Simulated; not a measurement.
# Tl8Ca4O16, BLYP: a self-consistent calculation at fixed positions

Program: an electronic-structure code (development build), plane waves with its own PAW datasets. The cell is a slab in vacuum. It was generated, and needn't be a real material.

## Input

Lengths are in Å, energies in eV and positions fractional. Keys for the starting density, mixing and convergence are left out.

```yaml
crystal:
  lattice:
    - [10.636116, 0.0, 0.0]
    - [-0.256556, 3.269673, 0.0]
    - [0.0, 0.0, 20.242274]
  atoms:
    - { symbol: Tl, position: [0.892799, 0.944687, 0.246875] }
    - { symbol: Tl, position: [0.882168, 0.343462, 0.525391] }
    - { symbol: Tl, position: [0.421667, 0.854443, 0.118312] }
    - { symbol: Tl, position: [0.386525, 0.238439, 0.371512] }
    - { symbol: Tl, position: [0.072452, 0.772561, 0.104034] }
    - { symbol: Tl, position: [0.033722, 0.402676, 0.37526] }
    - { symbol: Tl, position: [0.544551, 0.790248, 0.270751] }
    - { symbol: Tl, position: [0.535693, 0.388921, 0.523339] }
    - { symbol: Ca, position: [0.730684, 0.312457, 0.115723] }
    - { symbol: Ca, position: [0.689169, 0.862307, 0.389735] }
    - { symbol: Ca, position: [0.222928, 0.330493, 0.227828] }
    - { symbol: Ca, position: [0.207748, 0.849864, 0.516287] }
    - { symbol: O, position: [0.387145, 0.368686, 0.011577] }
    - { symbol: O, position: [0.344022, 0.825366, 0.306907] }
    - { symbol: O, position: [0.846696, 0.855141, 0.068766] }
    - { symbol: O, position: [0.845331, 0.381442, 0.318029] }
    - { symbol: O, position: [0.64527, 0.875267, 0.06644] }
    - { symbol: O, position: [0.614479, 0.436679, 0.333099] }
    - { symbol: O, position: [0.155683, 0.3698, 0.020186] }
    - { symbol: O, position: [0.101375, 0.868698, 0.305658] }
    - { symbol: O, position: [0.987276, 0.278409, 0.172684] }
    - { symbol: O, position: [0.958786, 0.872714, 0.457204] }
    - { symbol: O, position: [0.519237, 0.324913, 0.174001] }
    - { symbol: O, position: [0.452525, 0.853283, 0.446488] }
    - { symbol: O, position: [0.727882, 0.901878, 0.202793] }
    - { symbol: O, position: [0.709051, 0.449031, 0.487286] }
    - { symbol: O, position: [0.238925, 0.814034, 0.153086] }
    - { symbol: O, position: [0.212475, 0.406124, 0.424971] }
kpoints:
  mp_grid: { grid: [2, 6, 1], shift: [0.0, 0.5, 0.0] }
magnetization:
  spin_polarized: false
scf:
  occupations: { method: fermi_dirac }
  lower_state_search: "off"
hamiltonian:
  pseudopotentials: { kind: paw }
  xc: blyp
basis:
  ecutwfc: 420
```

## Result

- Free energy: -108153.6677 eV per cell, -3862.6310 eV per atom (its zero depends on the PAW datasets)
- Energy extrapolated to zero smearing: -108153.4751 eV per cell
- Valence electrons: 240
- k-points at the start of the run: 6
- Spin: not polarised

Electrons near each atom are the smooth valence density's integral over a sphere (radii in Å: Tl 1.40, Ca 1.40, O 0.95). The spheres may overlap, only waves up to 11 Å⁻¹ are summed, and the values aren't ionic charges.

| Atom | Electrons |
|---|---|
| Tl 1 | 11.62 |
| Tl 2 | 11.42 |
| Tl 3 | 11.32 |
| Tl 4 | 11.62 |
| Tl 5 | 11.30 |
| Tl 6 | 11.33 |
| Tl 7 | 11.55 |
| Tl 8 | 11.47 |
| Ca 9 | 9.10 |
| Ca 10 | 8.84 |
| Ca 11 | 8.59 |
| Ca 12 | 8.37 |
| O 13 | 5.14 |
| O 14 | 5.71 |
| O 15 | 5.37 |
| O 16 | 5.61 |
| O 17 | 5.45 |
| O 18 | 5.83 |
| O 19 | 5.22 |
| O 20 | 5.59 |
| O 21 | 5.62 |
| O 22 | 5.57 |
| O 23 | 5.56 |
| O 24 | 5.61 |
| O 25 | 5.66 |
| O 26 | 5.74 |
| O 27 | 5.78 |
| O 28 | 5.62 |

Long-wave Fourier components of the smooth valence density, as its integral over the cell times exp(-iG·r), in electrons:

| h k l | d, Å | Re | Im |
|---|---|---|---|
| 0 0 1 | 20.242 | -32.1 | -133 |
| 1 0 0 | 10.604 | -4.24 | 2.32 |
| 0 0 2 | 10.121 | 15.0 | -8.44 |
| 1 0 1 | 9.393 | 2.43 | -5.02 |
| 1 0 -1 | 9.393 | 1.43 | -8.68 |
| 1 0 2 | 7.321 | 4.75 | -4.52 |
| 1 0 -2 | 7.321 | -6.48 | 1.58 |
| 0 0 3 | 6.747 | -23.1 | -26.5 |
| 1 0 3 | 5.693 | -8.97 | -8.14 |
| 1 0 -3 | 5.693 | 3.02 | -9.01 |
| 2 0 0 | 5.302 | 9.70 | 0.31 |
| 2 0 1 | 5.129 | -9.63 | -9.38 |
| 2 0 -1 | 5.129 | -7.62 | 2.04 |
| 0 0 4 | 5.061 | 3.81 | -20.9 |

This state isn't known to be the ground state.
